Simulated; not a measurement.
# TmNiSb, r2SCAN: a self-consistent calculation at fixed positions

Program: an electronic-structure code (development build), plane waves with its own PAW datasets. The cell is strained, with displaced atoms. It was generated, and needn't be a real material.

## Input

Lengths are in Å, energies in eV and positions fractional. Keys for the starting density, mixing and convergence are left out.

```yaml
crystal:
  lattice:
    - [0.101025, 3.247715, 3.190318]
    - [3.210747, 0.076514, 3.214829]
    - [3.257374, 3.318853, 0.029888]
  atoms:
    - { symbol: Tm, position: [0.486444, 0.582039, 0.495614] }
    - { symbol: Ni, position: [0.322488, 0.221211, 0.288299] }
    - { symbol: Sb, position: [0.018569, 0.952013, 0.9931] }
kpoints:
  mp_grid: { grid: [5, 5, 5], shift: [0.5, 0.0, 0.0] }
magnetization:
  spin_polarized: false
scf:
  occupations: { method: fermi_dirac, width: 0.1283 }
  lower_state_search: standard
hamiltonian:
  pseudopotentials: { kind: paw }
  xc: r2scan
basis:
  ecutwfc: 500
```

## Result

- Free energy: -25267.8268 eV per cell, -8422.6089 eV per atom (its zero depends on the PAW datasets)
- Energy extrapolated to zero smearing: -25267.5715 eV per cell
- Valence electrons: 56
- k-points at the start of the run: 63
- Spin: not polarised

Electrons near each atom are the smooth valence density's integral over a sphere (radii in Å: Tm 1.40, Ni 1.38, Sb 1.40). The spheres may overlap, only waves up to 11 Å⁻¹ are summed, and the values aren't ionic charges.

| Atom | Electrons |
|---|---|
| Tm 1 | 21.04 |
| Ni 2 | 17.81 |
| Sb 3 | 13.32 |

Long-wave Fourier components of the smooth valence density, as its integral over the cell times exp(-iG·r), in electrons:

| h k l | d, Å | Re | Im |
|---|---|---|---|
| 1 1 1 | 3.780 | 1.41 | 22.4 |
| 0 0 1 | 3.733 | -10.7 | -14.6 |
| 0 1 0 | 3.663 | -2.56 | -2.94 |
| 1 0 0 | 3.625 | -13.7 | -16.0 |
| 1 0 1 | 3.242 | 15.0 | 10.2 |
| 1 1 0 | 3.187 | 10.4 | -1.27 |
| 0 1 1 | 3.181 | 9.09 | -3.65 |
| 1 1 2 | 2.325 | 27.6 | -11.1 |
| 2 1 1 | 2.274 | 25.7 | -12.9 |
| 0 1 -1 | 2.272 | 28.2 | -0.23 |
| 1 2 1 | 2.271 | 24.6 | -10.7 |
| 1 0 -1 | 2.232 | 30.5 | -2.75 |
| 1 -1 0 | 2.220 | 25.6 | -2.24 |
| 2 1 2 | 1.978 | -15.2 | 0.65 |

This state isn't known to be the ground state.
